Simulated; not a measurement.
# CuLu, a composed functional: a self-consistent calculation at fixed positions

Program: an electronic-structure code (development build), plane waves with its own PAW datasets. The cell is a known structure type with other elements put in, at an estimated volume. It was generated, and needn't be a real material.

## Input

Lengths are in Å, energies in eV and positions fractional. Keys for the starting density, mixing and convergence are left out.

```yaml
crystal:
  lattice:
    - [1.847347, 3.199693, 0.0]
    - [-1.847347, 3.199693, 0.0]
    - [0.0, -2.133129, 3.315477]
  atoms:
    - { symbol: Cu, position: [0.0, 0.0, 0.0] }
    - { symbol: Lu, position: [0.5, 0.5, 0.5] }
kpoints:
  mp_grid: { grid: [4, 4, 3], shift: [0, 0, 0] }
magnetization:
  spin_polarized: false
scf:
  occupations: { method: fermi_dirac }
hamiltonian:
  pseudopotentials: { kind: paw }
  xc:
    exchange: pbe
    correlation: pbe
    exx: { coeff: 0.409, omega: 0.238 }
basis:
  ecutwfc: 420
```

## Result

The hybrid ran on the mesh above. Its free energy and density were then corrected to a 6×6×5 mesh, by adding the change that a PBE run showed between the two meshes.

- Free energy: -21355.4566 eV per cell, -10677.7283 eV per atom (its zero depends on the PAW datasets)
- Valence electrons: 44
- k-points at the start of the run: 17
- Spin: not polarised

Electrons near each atom are the smooth valence density's integral over a sphere (radii in Å: Cu 1.40, Lu 1.40). The spheres may overlap, only waves up to 11 Å⁻¹ are summed, and the values aren't ionic charges.

| Atom | Electrons |
|---|---|
| Cu 1 | 18.79 |
| Lu 2 | 22.86 |

Long-wave Fourier components of the smooth valence density, as the integral over the cell of the density times exp(-iG·r), in electrons:

| h k l | d, Å | Re | Im |
|---|---|---|---|
| 0 0 1 | 3.316 | -2.81 | 0.00 |
| 0 1 0 | 3.046 | -2.54 | 0.00 |
| 1 0 0 | 3.046 | -2.54 | 0.00 |
| 1 1 -1 | 3.046 | -2.55 | 0.00 |
| 1 1 0 | 2.691 | 29.8 | 0.00 |
| 0 1 -1 | 2.691 | 29.8 | 0.00 |
| 1 0 -1 | 2.691 | 29.8 | 0.00 |
| 1 1 -2 | 1.963 | 23.6 | 0.00 |
| 0 1 1 | 1.963 | 23.6 | 0.00 |
| 1 0 1 | 1.963 | 23.6 | 0.00 |
| 1 2 -1 | 1.847 | 22.3 | 0.00 |
| 2 1 -1 | 1.847 | 22.3 | 0.00 |
| 1 -1 0 | 1.847 | 22.3 | 0.00 |
| 0 1 -2 | 1.689 | -0.52 | 0.00 |

This state isn't known to be the ground state.
